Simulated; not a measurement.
# O4I2Bi2Ba2, r2SCAN: a self-consistent calculation at fixed positions

Program: an electronic-structure code (development build), plane waves with its own PAW datasets. The cell is a known structure type with other elements put in, at an estimated volume, with no exact symmetry. It was generated, and needn't be a real material.

## Input

Lengths are in Å, energies in eV and positions fractional. Keys for the starting density, mixing and convergence are left out.

```yaml
crystal:
  lattice:
    - [6.14472734, 0.02834284, -0.04710976]
    - [3.03951345, -6.98858764, -0.01750384]
    - [0.04533416, 0.00502396, -5.89493318]
  atoms:
    - { symbol: O, position: [0.257896, 0.999854, 0.003757] }
    - { symbol: O, position: [0.752092, 0.00498, 0.500232] }
    - { symbol: O, position: [0.741401, 0.004476, 0.996535] }
    - { symbol: O, position: [0.250064, 0.999006, 0.498521] }
    - { symbol: I, position: [0.754762, 0.503916, 0.751531] }
    - { symbol: I, position: [0.257518, 0.490261, 0.257076] }
    - { symbol: Bi, position: [0.081781, 0.859952, 0.7548] }
    - { symbol: Bi, position: [0.936796, 0.135414, 0.24048] }
    - { symbol: Ba, position: [0.380585, 0.208372, 0.742068] }
    - { symbol: Ba, position: [0.598209, 0.797663, 0.253834] }
kpoints:
  mp_grid: { grid: [3, 3, 3], shift: [0.0, 0.0, 0.5] }
magnetization:
  spin_polarized: false
scf:
  occupations: { method: fermi_dirac, width: 0.068 }
  lower_state_search: "off"
hamiltonian:
  pseudopotentials: { kind: paw }
  xc: r2scan
basis:
  ecutwfc: 500
```

## Result

- Free energy: -54090.0832 eV per cell, -5409.0083 eV per atom (its zero depends on the PAW datasets)
- Energy extrapolated to zero smearing: -54090.0832 eV per cell
- Valence electrons: 108
- k-points at the start of the run: 14
- Spin: not polarised

Electrons near each atom are the smooth valence density's integral over a sphere (radii in Å: O 0.95, I 1.40, Bi 1.40, Ba 1.40). The spheres may overlap, only waves up to 11 Å⁻¹ are summed, and the values aren't ionic charges.

| Atom | Electrons |
|---|---|
| O 1 | 5.65 |
| O 2 | 5.60 |
| O 3 | 5.60 |
| O 4 | 5.65 |
| I 5 | 15.15 |
| I 6 | 15.15 |
| Bi 7 | 12.56 |
| Bi 8 | 12.59 |
| Ba 9 | 7.42 |
| Ba 10 | 7.41 |

Long-wave Fourier components of the smooth valence density, as the integral over the cell of the density times exp(-iG·r), in electrons:

| h k l | d, Å | Re | Im |
|---|---|---|---|
| 0 1 0 | 7.003 | 13.7 | -0.72 |
| 0 0 1 | 5.894 | 0.03 | -0.04 |
| 1 0 0 | 5.646 | 9.74 | -1.90 |
| 1 1 0 | 5.607 | 9.18 | -1.44 |
| 0 1 -1 | 4.513 | 7.05 | 0.47 |
| 0 1 1 | 4.506 | -5.16 | -0.58 |
| 1 0 1 | 4.108 | -9.38 | 1.80 |
| 1 1 1 | 4.090 | 11.3 | -1.33 |
| 1 0 -1 | 4.048 | 10.4 | -0.04 |
| 1 1 -1 | 4.036 | -10.3 | -0.45 |
| 1 -1 0 | 3.734 | 8.76 | -0.05 |
| 1 2 0 | 3.701 | 10.5 | -0.07 |
| 0 2 0 | 3.501 | 32.1 | 0.51 |
| 1 -1 1 | 3.170 | 43.4 | -2.06 |

This state isn't known to be the ground state.
